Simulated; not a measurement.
# K2CdSe2O6, BLYP with spin-orbit coupling: a self-consistent calculation at fixed positions

Program: an electronic-structure code (development build), plane waves with its own PAW datasets. The cell is strained, with displaced atoms. It was generated, and needn't be a real material.

## Input

Lengths are in Å, energies in eV and positions fractional. Keys for the starting density, mixing and convergence are left out.

```yaml
crystal:
  lattice:
    - [5.598648, 0.047081, 0.047995]
    - [-2.758551, 4.684767, 0.023498]
    - [0.026025, -3.078069, 6.478613]
  atoms:
    - { symbol: K, position: [0.817096, 0.63836, 0.424445] }
    - { symbol: K, position: [0.207808, 0.400435, 0.59115] }
    - { symbol: Cd, position: [0.019575, 0.067699, 0.021091] }
    - { symbol: Se, position: [0.64048, 0.266142, 0.874588] }
    - { symbol: Se, position: [0.395221, 0.758934, 0.134019] }
    - { symbol: O, position: [0.733309, 0.033202, 0.747817] }
    - { symbol: O, position: [0.732024, 0.495756, 0.748844] }
    - { symbol: O, position: [0.236862, 0.999877, 0.766976] }
    - { symbol: O, position: [0.280403, 0.971572, 0.241199] }
    - { symbol: O, position: [0.72741, 0.997228, 0.234246] }
    - { symbol: O, position: [0.266219, 0.527662, 0.237305] }
kpoints:
  mp_grid: { grid: [4, 4, 3], shift: [0.5, 0.5, 0.0] }
magnetization:
  noncollinear: true
  spin_orbit: true
scf:
  occupations: { method: gaussian, width: 0.0538 }
hamiltonian:
  pseudopotentials: { kind: paw_fr }
  xc: blyp
basis:
  ecutwfc: 420
```

## Result

- Free energy: -25732.7193 eV per cell, -2339.3381 eV per atom (its zero depends on the PAW datasets)
- Energy extrapolated to zero smearing: -25732.7193 eV per cell
- Valence electrons: 106
- k-points at the start of the run: 24
- Spin: spinor wavefunctions, with every site's spin moment under 0.01 μB

Electrons near each atom are the smooth valence density's integral over a sphere (radii in Å: K 1.40, Cd 1.40, Se 1.40, O 0.95). The spheres may overlap, only waves up to 11 Å⁻¹ are summed, and the values aren't ionic charges.

| Atom | Electrons |
|---|---|
| K 1 | 7.86 |
| K 2 | 7.85 |
| Cd 3 | 18.80 |
| Se 4 | 16.89 |
| Se 5 | 18.52 |
| O 6 | 5.89 |
| O 7 | 5.76 |
| O 8 | 5.60 |
| O 9 | 5.96 |
| O 10 | 5.90 |
| O 11 | 6.01 |

Long-wave Fourier components of the smooth valence density, as its integral over the cell times exp(-iG·r), in electrons:

| h k l | d, Å | Re | Im |
|---|---|---|---|
| 0 0 1 | 6.509 | 26.0 | -2.16 |
| 1 0 0 | 4.731 | -0.73 | -0.37 |
| 1 -1 0 | 4.635 | -0.38 | 5.74 |
| 0 1 -1 | 4.556 | -1.81 | -3.68 |
| 1 0 -1 | 4.300 | 16.8 | -2.04 |
| 1 -1 1 | 4.298 | 18.1 | 4.99 |
| 0 1 0 | 4.272 | 15.1 | -4.68 |
| 1 0 1 | 3.482 | -16.4 | -0.17 |
| 1 -1 -1 | 3.406 | -18.4 | 4.46 |
| 0 1 -2 | 3.356 | -15.4 | -2.65 |
| 0 0 2 | 3.254 | -10.2 | -5.53 |
| 0 1 1 | 3.034 | 39.7 | -10.4 |
| 1 -1 2 | 3.030 | 45.1 | -1.00 |
| 1 0 -2 | 3.006 | 40.5 | 0.71 |

This state isn't known to be the ground state.
